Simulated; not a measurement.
# H2BiCuO8, a composed functional +U: a self-consistent calculation at fixed positions

Program: an electronic-structure code (development build), plane waves with its own PAW datasets. The cell is a known structure type with other elements put in, at an estimated volume, with no exact symmetry. It was generated, and needn't be a real material.

## Input

Lengths are in Å, energies in eV and positions fractional. Keys for the starting density, mixing and convergence are left out.

```yaml
crystal:
  lattice:
    - [5.741584, 0.0, 0.0]
    - [-1.993031, 5.393639, 0.0]
    - [-0.153588, -1.983229, 4.293644]
  atoms:
    - { symbol: H, position: [0.0449, 0.6198, 0.3987] }
    - { symbol: H, position: [0.3816, 0.5812, 0.8943] }
    - { symbol: Bi, position: [0.7119, 0.0995, 0.6489] }
    - { symbol: Cu, position: [0.2125, 0.1007, 0.1463] }
    - { symbol: O, position: [0.167, 0.794, 0.186] }
    - { symbol: O, position: [0.943, 0.847, 0.621] }
    - { symbol: O, position: [0.796, 0.367, 0.119] }
    - { symbol: O, position: [0.204, 0.392, 0.102] }
    - { symbol: O, position: [0.497, 0.365, 0.647] }
    - { symbol: O, position: [0.66, 0.815, 0.096] }
    - { symbol: O, position: [0.047, 0.411, 0.617] }
    - { symbol: O, position: [0.371, 0.792, 0.685] }
kpoints:
  mp_grid: { grid: [4, 4, 4], shift: [0.0, 0.0, 0.5] }
magnetization:
  spin_polarized: false
scf:
  occupations: { method: fermi_dirac }
  lower_state_search: "off"
hamiltonian:
  pseudopotentials: { kind: paw }
  xc: { exchange: { rpw86: 0.76, rpbe: 0.24 }, correlation: pbesol }
  hubbard:
    projectors: all-electron-ortho-atomic
    sites: [{ species: Cu, l: d, u_eff: 2.09 }]
basis:
  ecutwfc: 420
```

## Result

- Free energy: -23726.8976 eV per cell, -1977.2415 eV per atom (its zero depends on the PAW datasets)
- Energy extrapolated to zero smearing: -23726.6520 eV per cell
- Valence electrons: 84
- k-points at the start of the run: 32
- Spin: not polarised

Electrons near each atom are the smooth valence density's integral over a sphere (radii in Å: H 0.66, Bi 1.40, Cu 1.40, O 0.95). The spheres may overlap, only waves up to 11 Å⁻¹ are summed, and the values aren't ionic charges.

| Atom | Electrons |
|---|---|
| H 1 | 0.37 |
| H 2 | 0.37 |
| Bi 3 | 12.78 |
| Cu 4 | 18.99 |
| O 5 | 5.37 |
| O 6 | 5.34 |
| O 7 | 5.39 |
| O 8 | 5.37 |
| O 9 | 5.33 |
| O 10 | 5.27 |
| O 11 | 5.35 |
| O 12 | 5.34 |

Eigenvalues of the Hubbard occupation matrices (for one spin):

- Cu 4 3d: 0.77 0.94 0.95 0.99 0.99

Long-wave Fourier components of the smooth valence density, as its integral over the cell times exp(-iG·r), in electrons:

| h k l | d, Å | Re | Im |
|---|---|---|---|
| 1 0 0 | 5.287 | 5.38 | -9.79 |
| 0 1 0 | 4.896 | 13.6 | -10.2 |
| 1 -1 0 | 4.590 | 0.49 | -0.67 |
| 0 0 1 | 4.294 | 5.11 | -2.94 |
| 0 1 -1 | 4.223 | 4.63 | 1.28 |
| 1 0 -1 | 3.695 | 18.4 | -3.59 |
| 1 -1 1 | 3.568 | -2.46 | -16.2 |
| 1 1 -1 | 3.084 | 10.3 | -25.1 |
| 1 0 1 | 3.061 | -14.3 | -18.3 |
| 1 1 0 | 3.050 | -1.86 | -3.84 |
| 2 -1 0 | 2.831 | -9.76 | -15.9 |
| 1 -1 -1 | 2.830 | 19.6 | 6.27 |
| 1 -2 1 | 2.734 | 10.1 | -16.6 |
| 0 1 1 | 2.713 | -0.35 | -7.06 |

This state isn't known to be the ground state.
